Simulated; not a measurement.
# PtF5BrCa, r2SCAN: a self-consistent calculation at fixed positions

Program: an electronic-structure code (development build), plane waves with its own PAW datasets. The cell is a crystal's, with a point defect. It was generated, and needn't be a real material.

## Input

Lengths are in Å, energies in eV and positions fractional. Keys for the starting density, mixing and convergence are left out.

```yaml
crystal:
  lattice:
    - [5.744985, 0.102515, 0.069404]
    - [-2.783712, 4.84267, -0.045599]
    - [-2.777645, 1.568221, 5.42112]
  atoms:
    - { symbol: Pt, position: [0.011164, 0.021577, 0.00376] }
    - { symbol: F, position: [0.256247, 0.087174, 0.793819] }
    - { symbol: Br, position: [0.924765, 0.384126, 0.786445] }
    - { symbol: F, position: [0.636435, 0.755644, 0.792237] }
    - { symbol: F, position: [0.748554, 0.89321, 0.196641] }
    - { symbol: F, position: [0.112141, 0.656743, 0.220113] }
    - { symbol: F, position: [0.372641, 0.242862, 0.215199] }
    - { symbol: Ca, position: [0.499895, 0.502905, 0.51202] }
kpoints:
  mp_grid: { grid: [4, 4, 4], shift: [0.5, 0.5, 0.0] }
magnetization:
  spin_polarized: false
scf:
  occupations: { method: fermi_dirac, width: 0.0561 }
  lower_state_search: "off"
hamiltonian:
  pseudopotentials: { kind: paw }
  xc: r2scan
basis:
  ecutwfc: 500
```

## Result

- Free energy: -21200.8991 eV per cell, -2650.1124 eV per atom (its zero depends on the PAW datasets)
- Energy extrapolated to zero smearing: -21200.8991 eV per cell
- Valence electrons: 70
- k-points at the start of the run: 32
- Spin: not polarised

Electrons near each atom are the smooth valence density's integral over a sphere (radii in Å: Pt 1.40, F 0.96, Br 1.40, Ca 1.40). The spheres may overlap, only waves up to 11 Å⁻¹ are summed, and the values aren't ionic charges.

| Atom | Electrons |
|---|---|
| Pt 1 | 17.13 |
| F 2 | 6.65 |
| Br 3 | 6.76 |
| F 4 | 6.64 |
| F 5 | 6.67 |
| F 6 | 6.69 |
| F 7 | 6.65 |
| Ca 8 | 8.36 |

Long-wave Fourier components of the smooth valence density, as its integral over the cell times exp(-iG·r), in electrons:

| h k l | d, Å | Re | Im |
|---|---|---|---|
| 0 0 1 | 5.458 | 16.7 | -0.95 |
| 1 0 0 | 4.835 | 7.07 | -2.64 |
| 0 1 0 | 4.693 | 10.3 | 0.96 |
| 1 -1 -1 | 4.643 | 10.3 | -0.29 |
| 1 0 -1 | 4.251 | 23.0 | 0.97 |
| 1 -1 0 | 4.232 | 25.4 | -0.41 |
| 0 1 1 | 4.190 | 24.4 | -1.10 |
| 1 0 1 | 3.205 | 14.1 | -2.68 |
| 0 1 -1 | 3.147 | 16.5 | -1.13 |
| 1 -1 -2 | 3.100 | 11.4 | 3.63 |
| 1 1 0 | 2.880 | 0.77 | 0.45 |
| 2 -1 -1 | 2.870 | 1.27 | -0.20 |
| 1 -2 -1 | 2.793 | 2.67 | 3.71 |
| 1 -1 1 | 2.748 | 5.69 | 3.18 |

This state isn't known to be the ground state.
